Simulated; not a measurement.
# RuNb, a composed functional: a self-consistent calculation at fixed positions

Program: an electronic-structure code (development build), plane waves with its own PAW datasets. The cell matches entry 1523016 of the Crystallography Open Database, at 1.036 times its volume per atom.

## Input

Lengths are in Å, energies in eV and positions fractional. Keys for the starting density, mixing and convergence are left out.

```yaml
crystal:
  lattice:
    - [3.0887175, 0.0, 0.0]
    - [0.0, 3.0887175, 0.0]
    - [0.0, 0.0, 3.4478707]
  atoms:
    - { symbol: Ru, position: [0.5, 0.5, 0.5] }
    - { symbol: Nb, position: [0.0, 0.0, 0.0] }
kpoints:
  mp_grid: { grid: [6, 6, 5], shift: [0.5, 0.5, 0.0] }
magnetization:
  spin_polarized: false
scf:
  occupations: { method: fermi_dirac, width: 0.0278 }
  lower_state_search: "off"
hamiltonian:
  pseudopotentials: { kind: paw }
  xc:
    exchange: { pbe: { weight: 1.0, kappa: 1.265, mu: 0.1913 } }
    correlation: pbesol
basis:
  ecutwfc: 420
```

## Result

- Free energy: -10416.6494 eV per cell, -5208.3247 eV per atom (its zero depends on the PAW datasets)
- Energy extrapolated to zero smearing: -10416.6460 eV per cell
- Valence electrons: 29
- k-points at the start of the run: 18
- Spin: not polarised

Electrons near each atom are the smooth valence density's integral over a sphere (radii in Å: Ru 1.40, Nb 1.40). The spheres may overlap, only waves up to 11 Å⁻¹ are summed, and the values aren't ionic charges.

| Atom | Electrons |
|---|---|
| Ru 1 | 15.25 |
| Nb 2 | 11.38 |

Long-wave Fourier components of the smooth valence density, as its integral over the cell times exp(-iG·r), in electrons:

| h k l | d, Å | Re | Im |
|---|---|---|---|
| 0 0 1 | 3.448 | -3.06 | 0.00 |
| 0 1 0 | 3.089 | -2.94 | 0.00 |
| 1 0 0 | 3.089 | -2.94 | 0.00 |
| 0 1 1 | 2.301 | 11.8 | 0.00 |
| 0 1 -1 | 2.301 | 11.8 | 0.00 |
| 1 0 1 | 2.301 | 11.8 | 0.00 |
| 1 0 -1 | 2.301 | 11.8 | 0.00 |
| 1 1 0 | 2.184 | 10.9 | 0.00 |
| 1 -1 0 | 2.184 | 10.9 | 0.00 |
| 1 1 1 | 1.845 | -1.80 | 0.00 |
| 1 1 -1 | 1.845 | -1.80 | 0.00 |
| 1 -1 1 | 1.845 | -1.80 | 0.00 |
| 1 -1 -1 | 1.845 | -1.80 | 0.00 |
| 0 0 2 | 1.724 | 6.95 | 0.00 |

This state isn't known to be the ground state.
